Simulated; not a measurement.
# Pd3SbSe4, PBE: a self-consistent calculation at fixed positions

Program: an electronic-structure code (development build), plane waves with its own PAW datasets. The cell is a known structure type with other elements put in, then strained and with its atoms displaced. It was generated, and needn't be a real material.

## Input

Lengths are in Å, energies in eV and positions fractional. Keys for the starting density, mixing and convergence are left out.

```yaml
crystal:
  lattice:
    - [-0.051358, 5.794987, -0.011156]
    - [5.756473, -0.051358, -0.015041]
    - [2.867542, 2.882929, -5.682853]
  atoms:
    - { symbol: Pd, position: [0.503473, 0.519446, 0.025698] }
    - { symbol: Sb, position: [0.04903, 0.949576, 0.983498] }
    - { symbol: Se, position: [0.549629, 0.548842, 0.330144] }
    - { symbol: Se, position: [0.390275, 0.87982, 0.769076] }
    - { symbol: Se, position: [0.088378, 0.070941, 0.255519] }
    - { symbol: Se, position: [0.912892, 0.406656, 0.78052] }
    - { symbol: Pd, position: [0.6938, 0.265559, 0.486461] }
    - { symbol: Pd, position: [0.252167, 0.720289, 0.494059] }
kpoints:
  mp_grid: { grid: [4, 4, 3], shift: [0.0, 0.0, 0.0] }
magnetization:
  spin_polarized: false
scf:
  occupations: { method: fermi_dirac }
  lower_state_search: "off"
hamiltonian:
  pseudopotentials: { kind: paw }
  xc: pbe
basis:
  ecutwfc: 420
```

## Result

- Free energy: -49274.8495 eV per cell, -6159.3562 eV per atom (its zero depends on the PAW datasets)
- Energy extrapolated to zero smearing: -49274.7735 eV per cell
- Valence electrons: 133
- k-points at the start of the run: 26
- Spin: not polarised

Electrons near each atom are the smooth valence density's integral over a sphere (radii in Å: Pd 1.40, Sb 1.40, Se 1.40). The spheres may overlap, only waves up to 11 Å⁻¹ are summed, and the values aren't ionic charges.

| Atom | Electrons |
|---|---|
| Pd 1 | 17.32 |
| Sb 2 | 13.55 |
| Se 3 | 16.19 |
| Se 4 | 15.67 |
| Se 5 | 15.13 |
| Se 6 | 15.18 |
| Pd 7 | 17.83 |
| Pd 8 | 17.71 |

Long-wave Fourier components of the smooth valence density, as its integral over the cell times exp(-iG·r), in electrons:

| h k l | d, Å | Re | Im |
|---|---|---|---|
| 0 0 1 | 5.670 | -6.30 | -1.80 |
| 1 0 1 | 5.168 | 7.86 | 1.10 |
| 1 0 0 | 5.151 | -9.57 | -8.87 |
| 0 1 1 | 5.143 | 0.66 | 5.18 |
| 0 1 0 | 5.121 | -10.3 | 5.42 |
| 1 -1 0 | 4.120 | -3.72 | -8.46 |
| 1 1 1 | 4.048 | -2.55 | -33.1 |
| 1 -1 -1 | 3.335 | 36.1 | 43.2 |
| 1 -1 1 | 3.332 | 31.9 | -45.2 |
| 1 1 2 | 3.304 | 51.3 | 44.8 |
| 1 1 0 | 3.284 | 55.2 | -34.3 |
| 1 0 2 | 3.171 | -14.9 | 0.45 |
| 0 1 2 | 3.167 | -11.1 | 1.01 |
| 1 0 -1 | 3.160 | 7.41 | -6.71 |

This state isn't known to be the ground state.
